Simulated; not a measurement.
# TbBi2CaO4, a composed functional: a self-consistent calculation at fixed positions

Program: an electronic-structure code (development build), plane waves with its own PAW datasets. The cell is a known structure type with other elements put in, then strained and with its atoms displaced. It was generated, and needn't be a real material.

## Input

Lengths are in Å, energies in eV and positions fractional. Keys for the starting density, mixing and convergence are left out.

```yaml
crystal:
  lattice:
    - [3.87238, -0.042949, -0.041979]
    - [-0.042949, 3.911421, 0.095879]
    - [-0.096859, 0.221226, 9.023483]
  atoms:
    - { symbol: Tb, position: [0.035411, 0.986054, 0.001082] }
    - { symbol: Bi, position: [0.482591, 0.507235, 0.720374] }
    - { symbol: Bi, position: [0.492257, 0.505463, 0.29847] }
    - { symbol: Ca, position: [0.99141, 0.932555, 0.49644] }
    - { symbol: O, position: [0.49011, 0.016242, 0.851046] }
    - { symbol: O, position: [0.010344, 0.513068, 0.851537] }
    - { symbol: O, position: [0.515971, 0.964265, 0.159464] }
    - { symbol: O, position: [0.01702, 0.486124, 0.181333] }
kpoints:
  mp_grid: { grid: [5, 5, 2], shift: [0.5, 0.0, 0.5] }
magnetization:
  spin_polarized: false
scf:
  occupations: { method: gaussian, width: 0.1007 }
  lower_state_search: standard
hamiltonian:
  pseudopotentials: { kind: paw }
  xc: { exchange: r2scan, correlation: pbe }
basis:
  ecutwfc: 500
```

## Result

- Free energy: -38867.1534 eV per cell, -4858.3942 eV per atom (its zero depends on the PAW datasets)
- Energy extrapolated to zero smearing: -38867.1453 eV per cell
- Valence electrons: 83
- k-points at the start of the run: 25
- Spin: not polarised

Electrons near each atom are the smooth valence density's integral over a sphere (radii in Å: Tb 1.40, Bi 1.40, Ca 1.40, O 0.95). The spheres may overlap, only waves up to 11 Å⁻¹ are summed, and the values aren't ionic charges.

| Atom | Electrons |
|---|---|
| Tb 1 | 16.76 |
| Bi 2 | 12.78 |
| Bi 3 | 12.89 |
| Ca 4 | 8.47 |
| O 5 | 5.73 |
| O 6 | 5.72 |
| O 7 | 5.71 |
| O 8 | 5.71 |

Long-wave Fourier components of the smooth valence density, as its integral over the cell times exp(-iG·r), in electrons:

| h k l | d, Å | Re | Im |
|---|---|---|---|
| 0 0 1 | 9.014 | 14.4 | -0.77 |
| 0 0 2 | 4.507 | -5.70 | 3.65 |
| 0 1 0 | 3.907 | -0.07 | 5.32 |
| 1 0 0 | 3.871 | 0.34 | -4.88 |
| 0 1 1 | 3.650 | 13.2 | -1.42 |
| 1 0 -1 | 3.584 | 9.46 | -2.48 |
| 1 0 1 | 3.530 | 11.4 | -3.89 |
| 0 1 -1 | 3.523 | 11.8 | -1.11 |
| 0 1 2 | 3.026 | 32.1 | 0.52 |
| 0 0 3 | 3.005 | -1.20 | 1.19 |
| 1 0 -2 | 2.967 | 28.7 | 0.00 |
| 1 0 2 | 2.907 | 29.0 | -1.82 |
| 0 1 -2 | 2.884 | 29.6 | 4.58 |
| 1 -1 0 | 2.780 | 12.4 | -1.99 |

This state isn't known to be the ground state.
